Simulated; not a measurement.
# BeNi, PBE: a self-consistent calculation at fixed positions

Program: an electronic-structure code (development build), plane waves with its own PAW datasets. The cell is a known structure type with other elements put in, at an estimated volume. It was generated, and needn't be a real material.

## Input

Lengths are in Å, energies in eV and positions fractional. Keys for the starting density, mixing and convergence are left out.

```yaml
crystal:
  lattice:
    - [0.0, 2.091092, 2.091092]
    - [2.091092, 0.0, 2.091092]
    - [2.091092, 2.091092, 0.0]
  atoms:
    - { symbol: Be, position: [0.0, 0.0, 0.0] }
    - { symbol: Ni, position: [0.25, 0.25, 0.25] }
kpoints:
  mp_grid: { grid: [7, 7, 7], shift: [0.0, 0.0, 0.0] }
magnetization:
  spin_polarized: false
scf:
  occupations: { method: cold, width: 0.185 }
  lower_state_search: "off"
hamiltonian:
  pseudopotentials: { kind: paw }
  xc: pbe
basis:
  ecutwfc: 420
```

## Result

- Free energy: -5929.7179 eV per cell, -2964.8589 eV per atom (its zero depends on the PAW datasets)
- Energy extrapolated to zero smearing: -5929.7179 eV per cell
- Valence electrons: 20
- k-points at the start of the run: 20
- Spin: not polarised

Electrons near each atom are the smooth valence density's integral over a sphere (radii in Å: Be 1.31, Ni 1.38). The spheres may overlap, only waves up to 11 Å⁻¹ are summed, and the values aren't ionic charges.

| Atom | Electrons |
|---|---|
| Be 1 | 4.35 |
| Ni 2 | 18.31 |

Long-wave Fourier components of the smooth valence density, as its integral over the cell times exp(-iG·r), in electrons:

| h k l | d, Å | Re | Im |
|---|---|---|---|
| 0 0 1 | 2.415 | 0.33 | -12.0 |
| 0 1 0 | 2.415 | 0.33 | -12.0 |
| 1 0 0 | 2.415 | 0.33 | -12.0 |
| 1 1 1 | 2.415 | 0.33 | 12.0 |
| 0 1 1 | 2.091 | -10.7 | 0.00 |
| 1 0 1 | 2.091 | -10.7 | 0.00 |
| 1 1 0 | 2.091 | -10.7 | 0.00 |
| 0 1 -1 | 1.479 | 7.65 | 0.00 |
| 1 0 -1 | 1.479 | 7.65 | 0.00 |
| 1 1 2 | 1.479 | 7.65 | 0.00 |
| 1 2 1 | 1.479 | 7.65 | 0.00 |
| 1 -1 0 | 1.479 | 7.65 | 0.00 |
| 2 1 1 | 1.479 | 7.65 | 0.00 |
| 0 1 2 | 1.261 | -0.10 | 6.11 |

This state isn't known to be the ground state.
